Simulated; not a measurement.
# C2La4Be, r2SCAN: a self-consistent calculation at fixed positions

Program: an electronic-structure code (development build), plane waves with its own PAW datasets. The cell is a known structure type with other elements put in, at an estimated volume. It was generated, and needn't be a real material.

## Input

Lengths are in Å, energies in eV and positions fractional. Keys for the starting density, mixing and convergence are left out.

```yaml
crystal:
  lattice:
    - [5.179137, 0.0, 0.0]
    - [-2.589568, 4.485264, 0.0]
    - [0.0, -2.990173, 7.764377]
  atoms:
    - { symbol: C, position: [0.07885, 0.1577, 0.23655] }
    - { symbol: C, position: [0.92115, 0.8423, 0.76345] }
    - { symbol: La, position: [0.37662, 0.75324, 0.12986] }
    - { symbol: La, position: [0.62338, 0.24676, 0.87014] }
    - { symbol: La, position: [0.20862, 0.41724, 0.62586] }
    - { symbol: La, position: [0.79138, 0.58276, 0.37414] }
    - { symbol: Be, position: [0.0, 0.0, 0.0] }
kpoints:
  mp_grid: { grid: [4, 4, 3], shift: [0.0, 0.5, 0.5] }
magnetization:
  spin_polarized: false
scf:
  occupations: { method: fermi_dirac }
  lower_state_search: "off"
hamiltonian:
  pseudopotentials: { kind: paw }
  xc: r2scan
basis:
  ecutwfc: 500
```

## Result

- Free energy: -25652.7281 eV per cell, -3664.6754 eV per atom (its zero depends on the PAW datasets)
- Energy extrapolated to zero smearing: -25652.6261 eV per cell
- Valence electrons: 54
- k-points at the start of the run: 16
- Spin: not polarised

Electrons near each atom are the smooth valence density's integral over a sphere (radii in Å: C 1.06, La 1.40, Be 1.31). The spheres may overlap, only waves up to 11 Å⁻¹ are summed, and the values aren't ionic charges.

| Atom | Electrons |
|---|---|
| C 1 | 3.37 |
| C 2 | 3.37 |
| La 3 | 8.23 |
| La 4 | 8.23 |
| La 5 | 8.19 |
| La 6 | 8.19 |
| Be 7 | 2.23 |

Long-wave Fourier components of the smooth valence density, as its integral over the cell times exp(-iG·r), in electrons:

| h k l | d, Å | Re | Im |
|---|---|---|---|
| 0 0 1 | 7.764 | 1.97 | 0.00 |
| 0 1 -1 | 4.404 | 0.84 | 0.00 |
| 1 0 0 | 4.404 | 0.84 | 0.00 |
| 1 -1 0 | 4.404 | 0.84 | 0.00 |
| 0 1 0 | 4.186 | -5.85 | 0.00 |
| 1 0 -1 | 4.186 | -5.84 | 0.00 |
| 1 -1 1 | 4.186 | -5.84 | 0.00 |
| 0 0 2 | 3.882 | -5.78 | 0.00 |
| 0 1 -2 | 3.553 | -6.43 | 0.00 |
| 1 0 1 | 3.553 | -6.42 | 0.00 |
| 1 -1 -1 | 3.553 | -6.42 | 0.00 |
| 0 1 1 | 3.231 | 11.6 | 0.00 |
| 1 0 -2 | 3.231 | 11.6 | 0.00 |
| 1 -1 2 | 3.231 | 11.6 | 0.00 |

This state isn't known to be the ground state.
